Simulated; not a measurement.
# TiGaCo2, HSE06: a self-consistent calculation at fixed positions

Program: an electronic-structure code (development build), plane waves with its own PAW datasets. The cell is strained, with displaced atoms. It was generated, and needn't be a real material.

## Input

Lengths are in Å, energies in eV and positions fractional. Keys for the starting density, mixing and convergence are left out.

```yaml
crystal:
  lattice:
    - [0.003592, 3.018781, 2.914872]
    - [2.981953, -0.013759, 2.932223]
    - [3.009268, 3.063448, -0.041074]
  atoms:
    - { symbol: Ti, position: [0.508035, 0.504097, 0.473326], spin: 1.0 }
    - { symbol: Ga, position: [0.016525, 0.989659, 0.971711] }
    - { symbol: Co, position: [0.253544, 0.281397, 0.26398], spin: 3.0 }
    - { symbol: Co, position: [0.727359, 0.752322, 0.788432], spin: 3.0 }
kpoints:
  mp_grid: { grid: [5, 5, 5], shift: [0, 0, 0] }
magnetization:
  spin_polarized: true
scf:
  occupations: { method: fermi_dirac }
hamiltonian:
  pseudopotentials: { kind: paw }
  xc: hse06
basis:
  ecutwfc: 420
```

## Result

- Free energy: -16532.3066 eV per cell, -4133.0766 eV per atom (its zero depends on the PAW datasets)
- Energy extrapolated to zero smearing: -16532.2718 eV per cell
- Valence electrons: 59
- k-points at the start of the run: 63
- Spin: collinear
- Total spin moment of the cell: about 2.4 μB

Electrons near each atom are the smooth valence density's integral over a sphere (radii in Å: Ti 1.40, Ga 1.40, Co 1.39). The spheres may overlap, only waves up to 11 Å⁻¹ are summed, and the values aren't ionic charges. The spin moments are the program's own, from other spheres that don't overlap.

| Atom | Electrons | Spin moment, μB |
|---|---|---|
| Ti 1 | 11.07 | -0.60 |
| Ga 2 | 12.43 | -0.01 |
| Co 3 | 16.83 | 1.69 |
| Co 4 | 16.82 | 1.71 |

Long-wave Fourier components of the smooth valence density, as the integral over the cell of the density times exp(-iG·r), in electrons:

| h k l | d, Å | Re | Im |
|---|---|---|---|
| 0 0 1 | 3.501 | 3.77 | 0.01 |
| 0 1 0 | 3.459 | -0.75 | 1.11 |
| 1 1 1 | 3.437 | 4.26 | 0.05 |
| 1 0 0 | 3.433 | -0.52 | -0.74 |
| 1 0 1 | 3.047 | -8.85 | 4.23 |
| 0 1 1 | 2.994 | -8.30 | 10.0 |
| 1 1 0 | 2.944 | -8.46 | 0.24 |
| 1 1 2 | 2.147 | 30.8 | -3.86 |
| 0 1 -1 | 2.138 | 32.1 | -0.65 |
| 1 -1 0 | 2.125 | 32.2 | 1.99 |
| 1 0 -1 | 2.107 | 31.1 | 1.30 |
| 2 1 1 | 2.097 | 31.5 | -2.47 |
| 1 2 1 | 2.091 | 30.5 | -4.29 |
| 1 0 2 | 1.845 | 0.98 | 0.79 |

This state isn't known to be the ground state.
